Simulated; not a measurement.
# Yb, BLYP: a self-consistent calculation at fixed positions

Program: an electronic-structure code (development build), plane waves with its own PAW datasets. The cell is a known structure type with other elements put in, then strained and with its atoms displaced. It was generated, and needn't be a real material.

## Input

Lengths are in Å, energies in eV and positions fractional. Keys for the starting density, mixing and convergence are left out.

```yaml
crystal:
  lattice:
    - [-2.210264, 2.197787, 2.182088]
    - [2.192237, -2.232219, 2.198493]
    - [2.217275, 2.239229, -2.21652]
  atoms:
    - { symbol: Yb, position: [0.98637, 0.996836, 0.981642] }
kpoints:
  mp_grid: { grid: [6, 6, 6], shift: [0.5, 0.0, 0.0] }
magnetization:
  spin_polarized: false
scf:
  occupations: { method: fermi_dirac }
  lower_state_search: "off"
hamiltonian:
  pseudopotentials: { kind: paw }
  xc: blyp
basis:
  ecutwfc: 420
```

## Result

- Free energy: -13818.3074 eV per cell, -13818.3074 eV per atom (its zero depends on the PAW datasets)
- Energy extrapolated to zero smearing: -13818.2693 eV per cell
- Valence electrons: 24
- k-points at the start of the run: 108
- Spin: not polarised

Electrons near each atom are the smooth valence density's integral over a sphere (radii in Å: Yb 1.40). The spheres may overlap, only waves up to 11 Å⁻¹ are summed, and the values aren't ionic charges.

| Atom | Electrons |
|---|---|
| Yb 1 | 21.97 |

Long-wave Fourier components of the smooth valence density, as its integral over the cell times exp(-iG·r), in electrons:

| h k l | d, Å | Re | Im |
|---|---|---|---|
| 0 1 -1 | 3.142 | 16.8 | -1.61 |
| 0 0 1 | 3.132 | 16.7 | 1.94 |
| 1 -1 0 | 3.123 | 16.8 | 1.10 |
| 1 0 -1 | 3.120 | 16.8 | -0.50 |
| 0 1 0 | 3.095 | 16.7 | 0.33 |
| 1 0 0 | 3.093 | 16.7 | 1.43 |
| 1 -1 1 | 2.218 | 13.1 | 2.40 |
| 1 -1 -1 | 2.205 | 13.2 | -0.66 |
| 1 1 -1 | 2.190 | 13.2 | -0.13 |
| 0 1 -2 | 1.819 | 10.5 | -2.24 |
| 1 0 -2 | 1.812 | 10.6 | -1.54 |
| 1 -2 1 | 1.811 | 10.5 | 1.71 |
| 1 1 -2 | 1.809 | 10.6 | -1.33 |
| 2 -1 -1 | 1.798 | 10.6 | 0.38 |

This state isn't known to be the ground state.
